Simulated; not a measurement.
# Ge2Ir2Y2, r2SCAN: a self-consistent calculation at fixed positions

Program: an electronic-structure code (development build), plane waves with its own PAW datasets. The cell is a known structure type with other elements put in, then strained and with its atoms displaced. It was generated, and needn't be a real material.

## Input

Lengths are in Å, energies in eV and positions fractional. Keys for the starting density, mixing and convergence are left out.

```yaml
crystal:
  lattice:
    - [2.155222, 3.74914, 0.010042]
    - [-2.133774, 3.736756, 0.022872]
    - [-0.021264, 0.031493, 7.116885]
  atoms:
    - { symbol: Ge, position: [0.347444, 0.315844, 0.849714] }
    - { symbol: Ge, position: [0.652313, 0.653048, 0.328706] }
    - { symbol: Ir, position: [0.32806, 0.336611, 0.248653] }
    - { symbol: Ir, position: [0.681183, 0.699481, 0.742009] }
    - { symbol: "Y", position: [0.974878, 0.985857, 0.028516] }
    - { symbol: "Y", position: [0.005332, 0.004185, 0.539836] }
kpoints:
  mp_grid: { grid: [5, 5, 3], shift: [0.5, 0.0, 0.0] }
magnetization:
  spin_polarized: false
scf:
  occupations: { method: fermi_dirac }
  lower_state_search: "off"
hamiltonian:
  pseudopotentials: { kind: paw }
  xc: r2scan
basis:
  ecutwfc: 500
```

## Result

- Free energy: -40227.2374 eV per cell, -6704.5396 eV per atom (its zero depends on the PAW datasets)
- Energy extrapolated to zero smearing: -40227.1554 eV per cell
- Valence electrons: 84
- k-points at the start of the run: 38
- Spin: not polarised

Electrons near each atom are the smooth valence density's integral over a sphere (radii in Å: Ge 1.40, Ir 1.40, Y 1.40). The spheres may overlap, only waves up to 11 Å⁻¹ are summed, and the values aren't ionic charges.

| Atom | Electrons |
|---|---|
| Ge 1 | 13.29 |
| Ge 2 | 13.24 |
| Ir 3 | 16.13 |
| Ir 4 | 16.13 |
| Y 5 | 9.03 |
| Y 6 | 8.97 |

Long-wave Fourier components of the smooth valence density, as the integral over the cell of the density times exp(-iG·r), in electrons:

| h k l | d, Å | Re | Im |
|---|---|---|---|
| 0 0 1 | 7.117 | 0.94 | -0.27 |
| 1 1 0 | 3.743 | -11.3 | 2.49 |
| 1 0 0 | 3.731 | -10.1 | 1.14 |
| 0 1 0 | 3.712 | -7.41 | 0.54 |
| 0 0 2 | 3.558 | -20.9 | 12.3 |
| 1 1 1 | 3.325 | 0.54 | 8.71 |
| 1 0 -1 | 3.305 | 4.82 | -9.77 |
| 0 1 1 | 3.304 | -4.16 | -4.90 |
| 1 0 1 | 3.303 | -5.72 | -6.94 |
| 1 1 -1 | 3.301 | -2.80 | 15.2 |
| 0 1 -1 | 3.278 | 5.18 | -13.9 |
| 1 1 2 | 2.590 | 20.9 | -8.31 |
| 0 1 2 | 2.581 | 21.0 | -12.8 |
| 1 0 -2 | 2.576 | 18.0 | 10.8 |

This state isn't known to be the ground state.
